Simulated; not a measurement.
# Be3F6, r2SCAN: a self-consistent calculation at fixed positions

Program: an electronic-structure code (development build), plane waves with its own PAW datasets. The cell is strained, with displaced atoms. It was generated, and needn't be a real material.

## Input

Lengths are in Å, energies in eV and positions fractional. Keys for the starting density, mixing and convergence are left out.

```yaml
crystal:
  lattice:
    - [4.83129, 0.005721, 0.015376]
    - [-2.41069, 4.18181, -0.017818]
    - [0.017006, -0.012937, 5.371626]
  atoms:
    - { symbol: Be, position: [0.493645, 0.045058, 0.368144] }
    - { symbol: Be, position: [0.954589, 0.444473, 0.654425] }
    - { symbol: Be, position: [0.530624, 0.542001, 0.007016] }
    - { symbol: F, position: [0.384552, 0.247163, 0.17255] }
    - { symbol: F, position: [0.770241, 0.180708, 0.528727] }
    - { symbol: F, position: [0.85875, 0.563203, 0.875707] }
    - { symbol: F, position: [0.278767, 0.468988, 0.769424] }
    - { symbol: F, position: [0.16217, 0.74486, 0.488971] }
    - { symbol: F, position: [0.608169, 0.873537, 0.136374] }
kpoints:
  mp_grid: { grid: [4, 4, 4], shift: [0.0, 0.5, 0.5] }
magnetization:
  spin_polarized: false
scf:
  occupations: { method: fermi_dirac, width: 0.0439 }
  lower_state_search: "off"
hamiltonian:
  pseudopotentials: { kind: paw }
  xc: r2scan
total_charge: 1
basis:
  ecutwfc: 500
```

## Result

- Free energy: -5148.1278 eV per cell, -572.0142 eV per atom (its zero depends on the PAW datasets)
- Energy extrapolated to zero smearing: -5148.0848 eV per cell
- Valence electrons: 47
- k-points at the start of the run: 32
- Spin: not polarised

Electrons near each atom are the smooth valence density's integral over a sphere (radii in Å: Be 1.31, F 0.96). The spheres may overlap, only waves up to 11 Å⁻¹ are summed, and the values aren't ionic charges.

| Atom | Electrons |
|---|---|
| Be 1 | 4.47 |
| Be 2 | 7.17 |
| Be 3 | 4.41 |
| F 4 | 6.74 |
| F 5 | 6.94 |
| F 6 | 6.76 |
| F 7 | 6.67 |
| F 8 | 6.71 |
| F 9 | 6.69 |

Long-wave Fourier components of the smooth valence density, as its integral over the cell times exp(-iG·r), in electrons:

| h k l | d, Å | Re | Im |
|---|---|---|---|
| 0 0 1 | 5.372 | -0.40 | 1.15 |
| 1 0 0 | 4.189 | -3.30 | -0.26 |
| 0 1 0 | 4.185 | -5.65 | -0.30 |
| 1 -1 0 | 4.180 | -7.45 | 1.37 |
| 1 -1 1 | 3.312 | 9.57 | -4.31 |
| 0 1 -1 | 3.309 | -3.39 | 13.8 |
| 1 0 1 | 3.308 | -6.35 | 11.7 |
| 1 0 -1 | 3.298 | -6.93 | -7.12 |
| 0 1 1 | 3.293 | -5.50 | -11.5 |
| 1 -1 -1 | 3.286 | 13.1 | 0.94 |
| 0 0 2 | 2.686 | 1.51 | -4.14 |
| 1 1 0 | 2.418 | -3.73 | 9.35 |
| 2 -1 0 | 2.416 | -8.05 | -11.2 |
| 1 -2 0 | 2.413 | -2.70 | 8.72 |

This state isn't known to be the ground state.
